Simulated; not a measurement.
# OTa, Hartree-Fock: a self-consistent calculation at fixed positions

Program: an electronic-structure code (development build), plane waves with its own PAW datasets. The cell matches entry 1538733 of the Crystallography Open Database, at 0.999 times its volume per atom.

## Input

Lengths are in Å, energies in eV and positions fractional. Keys for the starting density, mixing and convergence are left out.

```yaml
crystal:
  lattice:
    - [0.0, 2.189314, 2.189314]
    - [2.189314, 0.0, 2.189314]
    - [2.189314, 2.189314, 0.0]
  atoms:
    - { symbol: O, position: [0.0, 0.0, 0.0] }
    - { symbol: Ta, position: [0.5, 0.5, 0.5] }
kpoints:
  mp_grid: { grid: [4, 4, 4], shift: [0, 0, 0] }
magnetization:
  spin_polarized: false
scf:
  occupations: { method: fermi_dirac }
hamiltonian:
  pseudopotentials: { kind: paw }
  xc: hf
basis:
  ecutwfc: 420
```

## Result

The hybrid ran on the mesh above. Its free energy and density were then corrected to a 7×7×7 mesh, by adding the change that a PBE run showed between the two meshes.

- Free energy: -10361.9224 eV per cell, -5180.9612 eV per atom (its zero depends on the PAW datasets)
- Valence electrons: 19
- k-points at the start of the run: 8
- Spin: not polarised

Electrons near each atom are the smooth valence density's integral over a sphere (radii in Å: O 0.95, Ta 1.40). The spheres may overlap, only waves up to 11 Å⁻¹ are summed, and the values aren't ionic charges.

| Atom | Electrons |
|---|---|
| O 1 | 6.02 |
| Ta 2 | 11.46 |

Long-wave Fourier components of the smooth valence density, as its integral over the cell times exp(-iG·r), in electrons:

| h k l | d, Å | Re | Im |
|---|---|---|---|
| 0 0 1 | 2.528 | -1.24 | 0.00 |
| 0 1 0 | 2.528 | -1.24 | 0.00 |
| 1 0 0 | 2.528 | -1.24 | 0.00 |
| 1 1 1 | 2.528 | -1.24 | 0.00 |
| 0 1 1 | 2.189 | 7.44 | 0.00 |
| 1 0 1 | 2.189 | 7.44 | 0.00 |
| 1 1 0 | 2.189 | 7.44 | 0.00 |
| 0 1 -1 | 1.548 | 3.74 | 0.00 |
| 1 0 -1 | 1.548 | 3.74 | 0.00 |
| 1 1 2 | 1.548 | 3.74 | 0.00 |
| 1 2 1 | 1.548 | 3.74 | 0.00 |
| 1 -1 0 | 1.548 | 3.74 | 0.00 |
| 2 1 1 | 1.548 | 3.74 | 0.00 |
| 0 1 2 | 1.320 | 0.50 | 0.00 |

A later search on this cell and these settings reached a state 273 meV per atom lower, so the state above isn't the ground state.
